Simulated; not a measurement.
# Eu2Ti6P5, a composed functional +U: a self-consistent calculation at fixed positions

Program: an electronic-structure code (development build), plane waves with its own PAW datasets. The cell is a known structure type with other elements put in, at an estimated volume. It was generated, and needn't be a real material.

## Input

Lengths are in Å, energies in eV and positions fractional. Keys for the starting density, mixing and convergence are left out.

```yaml
crystal:
  lattice:
    - [0.0, 4.12322, 0.0]
    - [4.12322, 0.0, 0.0]
    - [2.06161, 2.06161, -12.453755]
  atoms:
    - { symbol: Eu, position: [0.35104, 0.35104, 0.29792] }
    - { symbol: Eu, position: [0.64896, 0.64896, 0.70208] }
    - { symbol: Ti, position: [0.05232, 0.55232, 0.89536] }
    - { symbol: Ti, position: [0.55232, 0.05232, 0.89536] }
    - { symbol: Ti, position: [0.94768, 0.44768, 0.10464] }
    - { symbol: Ti, position: [0.44768, 0.94768, 0.10464] }
    - { symbol: Ti, position: [0.75, 0.25, 0.5] }
    - { symbol: Ti, position: [0.25, 0.75, 0.5] }
    - { symbol: P, position: [0.5, 0.5, 0.0] }
    - { symbol: P, position: [0.1057, 0.1057, 0.7886] }
    - { symbol: P, position: [0.8943, 0.8943, 0.2114] }
    - { symbol: P, position: [0.1971, 0.1971, 0.6058] }
    - { symbol: P, position: [0.8029, 0.8029, 0.3942] }
kpoints:
  mp_grid: { grid: [5, 5, 2], shift: [0.5, 0.5, 0.0] }
magnetization:
  spin_polarized: false
scf:
  occupations: { method: methfessel_paxton, width: 0.1164 }
hamiltonian:
  pseudopotentials: { kind: paw }
  xc: { exchange: r2scan, correlation: pbe }
  hubbard:
    projectors: all-electron-ortho-atomic
    sites:
      - { species: Eu, l: f, u_eff: 4.55 }
      - { species: Ti, l: d, u_eff: 1.09 }
basis:
  ecutwfc: 500
```

## Result

- Free energy: -36369.8586 eV per cell, -2797.6814 eV per atom (its zero depends on the PAW datasets)
- Energy extrapolated to zero smearing: -36369.8600 eV per cell
- Valence electrons: 131
- k-points at the start of the run: 26 (the crystal's symmetry wasn't imposed)
- Spin: not polarised

Electrons near each atom are the smooth valence density's integral over a sphere (radii in Å: Eu 1.40, Ti 1.40, P 1.39). The spheres may overlap, only waves up to 11 Å⁻¹ are summed, and the values aren't ionic charges.

| Atom | Electrons |
|---|---|
| Eu 1 | 14.69 |
| Eu 2 | 14.69 |
| Ti 3 | 11.30 |
| Ti 4 | 11.30 |
| Ti 5 | 11.30 |
| Ti 6 | 11.30 |
| Ti 7 | 11.22 |
| Ti 8 | 11.22 |
| P 9 | 5.35 |
| P 10 | 5.08 |
| P 11 | 5.08 |
| P 12 | 5.07 |
| P 13 | 5.07 |

Eigenvalues of the Hubbard occupation matrices (for one spin):

- Eu 1 4f: 0.02 0.02 0.02 0.02 1.00 1.00 1.00
- Eu 2 4f: 0.02 0.02 0.02 0.02 1.00 1.00 1.00
- Ti 3 3d: 0.20 0.23 0.25 0.44 0.45
- Ti 4 3d: 0.20 0.23 0.24 0.44 0.46
- Ti 5 3d: 0.20 0.23 0.24 0.44 0.46
- Ti 6 3d: 0.20 0.23 0.25 0.44 0.45
- Ti 7 3d: 0.20 0.28 0.28 0.32 0.46
- Ti 8 3d: 0.20 0.28 0.28 0.30 0.46

Long-wave Fourier components of the smooth valence density, as its integral over the cell times exp(-iG·r), in electrons:

| h k l | d, Å | Re | Im |
|---|---|---|---|
| 0 0 1 | 12.454 | 3.41 | 0.00 |
| 0 0 2 | 6.227 | 6.73 | 0.00 |
| 0 0 3 | 4.151 | -12.1 | 0.00 |
| 0 1 0 | 4.068 | -10.6 | -0.01 |
| 0 1 1 | 4.068 | -10.6 | 0.01 |
| 1 0 0 | 4.068 | -10.6 | 0.01 |
| 1 0 1 | 4.068 | -10.6 | -0.01 |
| 0 1 2 | 3.693 | 12.2 | 0.00 |
| 0 1 -1 | 3.693 | 12.2 | 0.00 |
| 1 0 2 | 3.693 | 12.2 | 0.00 |
| 1 0 -1 | 3.693 | 12.2 | 0.00 |
| 0 1 3 | 3.176 | -1.41 | 0.00 |
| 0 1 -2 | 3.176 | -1.41 | 0.00 |
| 1 0 3 | 3.176 | -1.41 | 0.00 |

This state isn't known to be the ground state.
